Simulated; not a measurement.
# HfGa3, r2SCAN0: a self-consistent calculation at fixed positions

Program: an electronic-structure code (development build), plane waves with its own PAW datasets. The cell is strained, with displaced atoms. It was generated, and needn't be a real material.

## Input

Lengths are in Å, energies in eV and positions fractional. Keys for the starting density, mixing and convergence are left out.

```yaml
crystal:
  lattice:
    - [-0.000381, 3.906346, -0.002735]
    - [3.902178, -0.000381, 0.000812]
    - [1.949954, 1.956165, -4.540337]
  atoms:
    - { symbol: Hf, position: [0.936366, 0.044766, 0.071257] }
    - { symbol: Ga, position: [0.499633, 0.4991, 0.019942] }
    - { symbol: Ga, position: [0.790228, 0.225908, 0.507349] }
    - { symbol: Ga, position: [0.276285, 0.769251, 0.479385] }
kpoints:
  mp_grid: { grid: [3, 3, 3], shift: [0, 0, 0] }
magnetization:
  spin_polarized: false
scf:
  occupations: { method: fermi_dirac }
hamiltonian:
  pseudopotentials: { kind: paw }
  xc: r2scan0
basis:
  ecutwfc: 500
```

## Result

The hybrid ran on the mesh above. Its free energy and density were then corrected to a 5×5×4 mesh, by adding the change that an r2SCAN run showed between the two meshes.

- Free energy: -27096.4281 eV per cell, -6774.1070 eV per atom (its zero depends on the PAW datasets)
- Valence electrons: 65
- k-points at the start of the run: 14
- Spin: not polarised

Electrons near each atom are the smooth valence density's integral over a sphere (radii in Å: Hf 1.40, Ga 1.40). The spheres may overlap, only waves up to 11 Å⁻¹ are summed, and the values aren't ionic charges.

| Atom | Electrons |
|---|---|
| Hf 1 | 24.17 |
| Ga 2 | 12.29 |
| Ga 3 | 12.23 |
| Ga 4 | 12.22 |

Long-wave Fourier components of the smooth valence density, as its integral over the cell times exp(-iG·r), in electrons:

| h k l | d, Å | Re | Im |
|---|---|---|---|
| 0 0 1 | 4.539 | 8.42 | -11.5 |
| 1 0 1 | 3.590 | 6.85 | 0.75 |
| 1 0 0 | 3.587 | 8.68 | 7.38 |
| 0 1 0 | 3.586 | 11.3 | -5.41 |
| 0 1 1 | 3.584 | 3.52 | -11.8 |
| 1 -1 0 | 2.761 | 4.69 | 14.1 |
| 1 1 1 | 2.760 | 6.94 | -3.68 |
| 1 0 2 | 2.394 | 8.48 | -5.41 |
| 0 1 -1 | 2.392 | 2.91 | 1.49 |
| 0 1 2 | 2.391 | -2.78 | -11.5 |
| 1 0 -1 | 2.391 | 2.37 | 9.67 |
| 1 -1 1 | 2.360 | 36.5 | -0.48 |
| 1 1 2 | 2.359 | 33.3 | -13.6 |
| 1 1 0 | 2.358 | 37.3 | -1.23 |

This state isn't known to be the ground state.
